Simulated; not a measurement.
# Pd2Si2La, a composed functional: a self-consistent calculation at fixed positions

Program: an electronic-structure code (development build), plane waves with its own PAW datasets. The cell matches entry 1539730 of the Crystallography Open Database, at 1.010 times its volume per atom.

## Input

Lengths are in Å, energies in eV and positions fractional. Keys for the starting density, mixing and convergence are left out.

```yaml
crystal:
  lattice:
    - [-2.1466138, 2.1466138, 4.96645866]
    - [2.1466138, -2.1466138, 4.96645866]
    - [2.1466138, 2.1466138, -4.96645866]
  atoms:
    - { symbol: Pd, position: [0.75, 0.25, 0.5] }
    - { symbol: Pd, position: [0.25, 0.75, 0.5] }
    - { symbol: Si, position: [0.375, 0.375, 0.0] }
    - { symbol: Si, position: [0.625, 0.625, 0.0] }
    - { symbol: La, position: [0.0, 0.0, 0.0] }
kpoints:
  mp_grid: { grid: [5, 5, 6], shift: [0.5, 0.5, 0.5] }
magnetization:
  spin_polarized: false
scf:
  occupations: { method: fermi_dirac }
  lower_state_search: "off"
hamiltonian:
  pseudopotentials: { kind: paw }
  xc: { exchange: { b88: 0.52, rpbe: 0.48 }, correlation: lyp }
basis:
  ecutwfc: 420
```

## Result

- Free energy: -21510.4757 eV per cell, -4302.0951 eV per atom (its zero depends on the PAW datasets)
- Energy extrapolated to zero smearing: -21510.4286 eV per cell
- Valence electrons: 55
- k-points at the start of the run: 45
- Spin: not polarised

Electrons near each atom are the smooth valence density's integral over a sphere (radii in Å: Pd 1.40, Si 1.40, La 1.40). The spheres may overlap, only waves up to 11 Å⁻¹ are summed, and the values aren't ionic charges.

| Atom | Electrons |
|---|---|
| Pd 1 | 17.55 |
| Pd 2 | 17.55 |
| Si 3 | 3.60 |
| Si 4 | 3.60 |
| La 5 | 8.23 |

Long-wave Fourier components of the smooth valence density, as its integral over the cell times exp(-iG·r), in electrons:

| h k l | d, Å | Re | Im |
|---|---|---|---|
| 1 1 -1 | 4.966 | -23.1 | 0.00 |
| 0 1 0 | 3.941 | 3.09 | 0.00 |
| 0 1 -1 | 3.941 | 3.09 | 0.00 |
| 1 0 0 | 3.941 | 3.09 | 0.00 |
| 1 0 -1 | 3.941 | 3.09 | 0.00 |
| 0 0 1 | 3.036 | -17.3 | 0.00 |
| 1 -1 0 | 3.036 | -17.3 | 0.00 |
| 1 2 -2 | 2.622 | 4.02 | 0.00 |
| 1 2 -1 | 2.622 | 4.03 | 0.00 |
| 2 1 -2 | 2.622 | 4.02 | 0.00 |
| 2 1 -1 | 2.622 | 4.03 | 0.00 |
| 0 2 -1 | 2.590 | 23.5 | 0.00 |
| 1 1 0 | 2.590 | 23.5 | 0.00 |
| 1 1 -2 | 2.590 | 23.4 | 0.00 |

This state isn't known to be the ground state.
